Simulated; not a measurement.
# Cu2S4, a composed functional: a self-consistent calculation at fixed positions

Program: an electronic-structure code (development build), plane waves with its own PAW datasets. The cell is a known structure type with other elements put in, at an estimated volume. It was generated, and needn't be a real material.

## Input

Lengths are in Å, energies in eV and positions fractional. Keys for the starting density, mixing and convergence are left out.

```yaml
crystal:
  lattice:
    - [5.70632201, 0.0, 0.0]
    - [0.0, 5.70632201, 0.0]
    - [0.0, 0.0, 3.68571829]
  atoms:
    - { symbol: Cu, position: [0.0, 0.0, 0.0], spin: 1.0 }
    - { symbol: Cu, position: [0.5, 0.5, 0.5], spin: 1.0 }
    - { symbol: S, position: [0.3052, 0.3052, 0.0] }
    - { symbol: S, position: [0.1948, 0.8052, 0.5] }
    - { symbol: S, position: [0.6948, 0.6948, 0.0] }
    - { symbol: S, position: [0.8052, 0.1948, 0.5] }
kpoints:
  mp_grid: { grid: [3, 3, 5], shift: [0, 0, 0] }
magnetization:
  spin_polarized: true
scf:
  occupations: { method: fermi_dirac, width: 0.0347 }
hamiltonian:
  pseudopotentials: { kind: paw }
  xc:
    exchange: pbe
    correlation: pbe
    exx: { coeff: 0.403, omega: 0.241 }
basis:
  ecutwfc: 420
```

## Result

- Free energy: -16854.5341 eV per cell, -2809.0890 eV per atom (its zero depends on the PAW datasets)
- Energy extrapolated to zero smearing: -16854.5313 eV per cell
- Valence electrons: 62
- k-points at the start of the run: 9
- Spin: collinear
- Total spin moment of the cell: about -4.0 μB

Electrons near each atom are the smooth valence density's integral over a sphere (radii in Å: Cu 1.40, S 1.32). The spheres may overlap, only waves up to 11 Å⁻¹ are summed, and the values aren't ionic charges. The spin moments are the program's own, from other spheres that don't overlap.

| Atom | Electrons | Spin moment, μB |
|---|---|---|
| Cu 1 | 18.57 | -0.52 |
| Cu 2 | 18.50 | 0.50 |
| S 3 | 5.11 | -0.54 |
| S 4 | 5.05 | -0.92 |
| S 5 | 5.11 | -0.54 |
| S 6 | 5.05 | -0.92 |

Long-wave Fourier components of the smooth valence density, as its integral over the cell times exp(-iG·r), in electrons:

| h k l | d, Å | Re | Im |
|---|---|---|---|
| 1 1 0 | 4.035 | 33.9 | 0.00 |
| 1 -1 0 | 4.035 | 34.0 | 0.00 |
| 0 0 1 | 3.686 | 0.18 | 0.00 |
| 0 1 1 | 3.096 | 25.8 | 0.00 |
| 0 1 -1 | 3.096 | 25.8 | 0.00 |
| 1 0 1 | 3.096 | 25.8 | 0.00 |
| 1 0 -1 | 3.096 | 25.8 | 0.00 |
| 0 2 0 | 2.853 | 21.2 | 0.00 |
| 2 0 0 | 2.853 | 21.2 | 0.00 |
| 1 1 1 | 2.721 | -7.42 | 0.00 |
| 1 1 -1 | 2.721 | -7.42 | 0.00 |
| 1 -1 1 | 2.721 | 7.35 | 0.00 |
| 1 -1 -1 | 2.721 | 7.35 | 0.00 |
| 1 2 0 | 2.552 | 4.51 | 0.00 |

This state isn't known to be the ground state.
